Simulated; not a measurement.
# NiK2, r2SCANh: a self-consistent calculation at fixed positions

Program: an electronic-structure code (development build), plane waves with its own PAW datasets. The cell is a known structure type with other elements put in, at an estimated volume. It was generated, and needn't be a real material.

## Input

Lengths are in Å, energies in eV and positions fractional. Keys for the starting density, mixing and convergence are left out.

```yaml
crystal:
  lattice:
    - [3.795564, 0.0, 0.0]
    - [-1.897782, 3.287056, 0.0]
    - [-1.897782, 1.095685, 6.376284]
  atoms:
    - { symbol: Ni, position: [0.0, 0.0, 0.0] }
    - { symbol: K, position: [0.25, 0.75, 0.75] }
    - { symbol: K, position: [0.75, 0.25, 0.25] }
kpoints:
  mp_grid: { grid: [3, 3, 2], shift: [0, 0, 0] }
magnetization:
  spin_polarized: false
scf:
  occupations: { method: fermi_dirac }
hamiltonian:
  pseudopotentials: { kind: paw }
  xc: r2scanh
basis:
  ecutwfc: 500
```

## Result

The hybrid ran on the mesh above. Its free energy and density were then corrected to a 6×6×3 mesh, by adding the change that an r2SCAN run showed between the two meshes.

- Free energy: -8925.2015 eV per cell, -2975.0672 eV per atom (its zero depends on the PAW datasets)
- Valence electrons: 36
- k-points at the start of the run: 8
- Spin: not polarised

Electrons near each atom are the smooth valence density's integral over a sphere (radii in Å: Ni 1.38, K 1.40). The spheres may overlap, only waves up to 11 Å⁻¹ are summed, and the values aren't ionic charges.

| Atom | Electrons |
|---|---|
| Ni 1 | 17.48 |
| K 2 | 8.02 |
| K 3 | 8.02 |

Long-wave Fourier components of the smooth valence density, as its integral over the cell times exp(-iG·r), in electrons:

| h k l | d, Å | Re | Im |
|---|---|---|---|
| 0 0 1 | 6.376 | 17.1 | 0.00 |
| 0 1 0 | 3.240 | 14.3 | 0.00 |
| 1 0 0 | 3.240 | 14.3 | 0.00 |
| 1 -1 -1 | 3.240 | 14.3 | 0.00 |
| 0 0 2 | 3.188 | 3.47 | 0.00 |
| 0 1 1 | 3.109 | 3.61 | 0.00 |
| 1 0 -1 | 3.109 | 3.61 | 0.00 |
| 1 -1 0 | 3.109 | 3.61 | 0.00 |
| 0 1 -1 | 2.709 | 22.1 | 0.00 |
| 1 0 1 | 2.709 | 22.1 | 0.00 |
| 1 -1 -2 | 2.709 | 22.1 | 0.00 |
| 0 1 2 | 2.493 | 12.5 | 0.00 |
| 1 0 -2 | 2.493 | 12.5 | 0.00 |
| 1 -1 1 | 2.493 | 12.5 | 0.00 |

This state isn't known to be the ground state.
